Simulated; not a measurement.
# Ti2F10Ca2, PBE: a self-consistent calculation at fixed positions

Program: an electronic-structure code (development build), plane waves with its own PAW datasets. The cell is strained, with displaced atoms. It was generated, and needn't be a real material.

## Input

Lengths are in Å, energies in eV and positions fractional. Keys for the starting density, mixing and convergence are left out.

```yaml
crystal:
  lattice:
    - [2.86075, 3.321257, 3.585365]
    - [2.877979, -3.195143, 3.451256]
    - [3.247632, -0.149766, -7.048919]
  atoms:
    - { symbol: Ti, position: [0.003176, 0.001228, 0.003228] }
    - { symbol: Ti, position: [0.977342, 0.006828, 0.490523] }
    - { symbol: F, position: [0.928308, 0.10248, 0.749771] }
    - { symbol: F, position: [0.094761, 0.93013, 0.25578] }
    - { symbol: F, position: [0.743675, 0.304122, 0.475623] }
    - { symbol: F, position: [0.686265, 0.292089, 0.030802] }
    - { symbol: F, position: [0.294059, 0.676175, 0.541497] }
    - { symbol: F, position: [0.304402, 0.71919, 0.959598] }
    - { symbol: F, position: [0.801857, 0.773964, 0.408168] }
    - { symbol: F, position: [0.217385, 0.27266, 0.143408] }
    - { symbol: F, position: [0.248596, 0.214645, 0.603437] }
    - { symbol: F, position: [0.772091, 0.730145, 0.875581] }
    - { symbol: Ca, position: [0.533407, 0.451536, 0.741154] }
    - { symbol: Ca, position: [0.435295, 0.548544, 0.252452] }
kpoints:
  mp_grid: { grid: [4, 4, 3], shift: [0.0, 0.0, 0.0] }
magnetization:
  spin_polarized: false
scf:
  occupations: { method: fermi_dirac }
  lower_state_search: "off"
hamiltonian:
  pseudopotentials: { kind: paw }
  xc: pbe
basis:
  ecutwfc: 420
```

## Result

- Free energy: -16737.0405 eV per cell, -1195.5029 eV per atom (its zero depends on the PAW datasets)
- Energy extrapolated to zero smearing: -16736.8368 eV per cell
- Valence electrons: 114
- k-points at the start of the run: 26
- Spin: not polarised

Electrons near each atom are the smooth valence density's integral over a sphere (radii in Å: Ti 1.40, F 0.96, Ca 1.40). The spheres may overlap, only waves up to 11 Å⁻¹ are summed, and the values aren't ionic charges.

| Atom | Electrons |
|---|---|
| Ti 1 | 11.38 |
| Ti 2 | 12.61 |
| F 3 | 6.75 |
| F 4 | 6.77 |
| F 5 | 6.80 |
| F 6 | 6.72 |
| F 7 | 6.74 |
| F 8 | 6.73 |
| F 9 | 6.82 |
| F 10 | 6.75 |
| F 11 | 6.75 |
| F 12 | 6.72 |
| Ca 13 | 8.71 |
| Ca 14 | 8.56 |

Long-wave Fourier components of the smooth valence density, as its integral over the cell times exp(-iG·r), in electrons:

| h k l | d, Å | Re | Im |
|---|---|---|---|
| 0 0 1 | 6.970 | -2.85 | 0.29 |
| 1 0 0 | 5.120 | 13.3 | -1.37 |
| 0 1 0 | 5.059 | 8.07 | -1.76 |
| 1 0 -1 | 4.880 | 5.35 | 1.67 |
| 0 1 -1 | 4.687 | -4.19 | 2.36 |
| 1 1 -1 | 4.480 | -1.53 | -2.09 |
| 1 1 0 | 4.078 | 43.4 | 0.18 |
| 0 1 1 | 3.681 | 2.35 | -0.26 |
| 1 0 1 | 3.640 | -9.39 | -3.36 |
| 1 1 -2 | 3.520 | 12.8 | 0.95 |
| 0 0 2 | 3.485 | 15.6 | -0.20 |
| 1 0 -2 | 3.390 | 33.8 | 2.28 |
| 0 1 -2 | 3.276 | 34.3 | 0.08 |
| 1 -1 0 | 3.256 | 33.6 | 1.83 |

This state isn't known to be the ground state.
